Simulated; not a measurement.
# Nb3Mn3Ge3, PBE: a self-consistent calculation at fixed positions

Program: an electronic-structure code (development build), plane waves with its own PAW datasets. The cell is a slab in vacuum. It was generated, and needn't be a real material.

## Input

Lengths are in Å, energies in eV and positions fractional. Keys for the starting density, mixing and convergence are left out.

```yaml
crystal:
  lattice:
    - [3.61937, 0.0, 0.0]
    - [-0.07318, 6.365451, 0.0]
    - [0.0, 0.0, 14.976407]
  atoms:
    - { symbol: Nb, position: [0.506127, 0.305476, 0.184361] }
    - { symbol: Nb, position: [0.450653, 0.931104, 0.334224] }
    - { symbol: Nb, position: [0.503313, 0.965474, 0.031754] }
    - { symbol: Mn, position: [0.986897, 0.979859, 0.185398] }
    - { symbol: Mn, position: [0.004916, 0.607774, 0.092923] }
    - { symbol: Mn, position: [0.996511, 0.61527, 0.279884] }
    - { symbol: Ge, position: [0.01158, 0.237169, 0.060304] }
    - { symbol: Ge, position: [0.974165, 0.223698, 0.311059] }
    - { symbol: Ge, position: [0.503129, 0.740909, 0.185879] }
kpoints:
  mp_grid: { grid: [5, 3, 1], shift: [0.0, 0.5, 0.0] }
magnetization:
  spin_polarized: false
scf:
  occupations: { method: fermi_dirac }
  lower_state_search: "off"
hamiltonian:
  pseudopotentials: { kind: paw }
  xc: pbe
basis:
  ecutwfc: 420
```

## Result

- Free energy: -38233.0246 eV per cell, -4248.1138 eV per atom (its zero depends on the PAW datasets)
- Energy extrapolated to zero smearing: -38232.8157 eV per cell
- Valence electrons: 126
- k-points at the start of the run: 8
- Spin: not polarised

Electrons near each atom are the smooth valence density's integral over a sphere (radii in Å: Nb 1.40, Mn 1.40, Ge 1.40). The spheres may overlap, only waves up to 11 Å⁻¹ are summed, and the values aren't ionic charges.

| Atom | Electrons |
|---|---|
| Nb 1 | 11.38 |
| Nb 2 | 11.30 |
| Nb 3 | 11.25 |
| Mn 4 | 15.01 |
| Mn 5 | 14.52 |
| Mn 6 | 14.55 |
| Ge 7 | 13.43 |
| Ge 8 | 13.29 |
| Ge 9 | 13.74 |

Long-wave Fourier components of the smooth valence density, as its integral over the cell times exp(-iG·r), in electrons:

| h k l | d, Å | Re | Im |
|---|---|---|---|
| 0 0 1 | 14.976 | 39.4 | -91.6 |
| 0 0 2 | 7.488 | -29.1 | -30.3 |
| 0 1 0 | 6.365 | 11.9 | 3.38 |
| 0 1 1 | 5.858 | 7.71 | -5.48 |
| 0 1 -1 | 5.858 | -3.31 | 5.36 |
| 0 0 3 | 4.992 | 6.01 | -1.61 |
| 0 1 2 | 4.850 | 7.06 | -4.24 |
| 0 1 -2 | 4.850 | -1.94 | -12.1 |
| 0 1 3 | 3.928 | 0.49 | -11.1 |
| 0 1 -3 | 3.928 | 11.7 | -10.1 |
| 0 0 4 | 3.744 | 1.24 | -20.7 |
| 1 0 0 | 3.619 | 21.5 | 0.04 |
| 1 0 1 | 3.518 | 7.12 | -16.2 |
| 1 0 -1 | 3.518 | 5.84 | 16.6 |

This state isn't known to be the ground state.
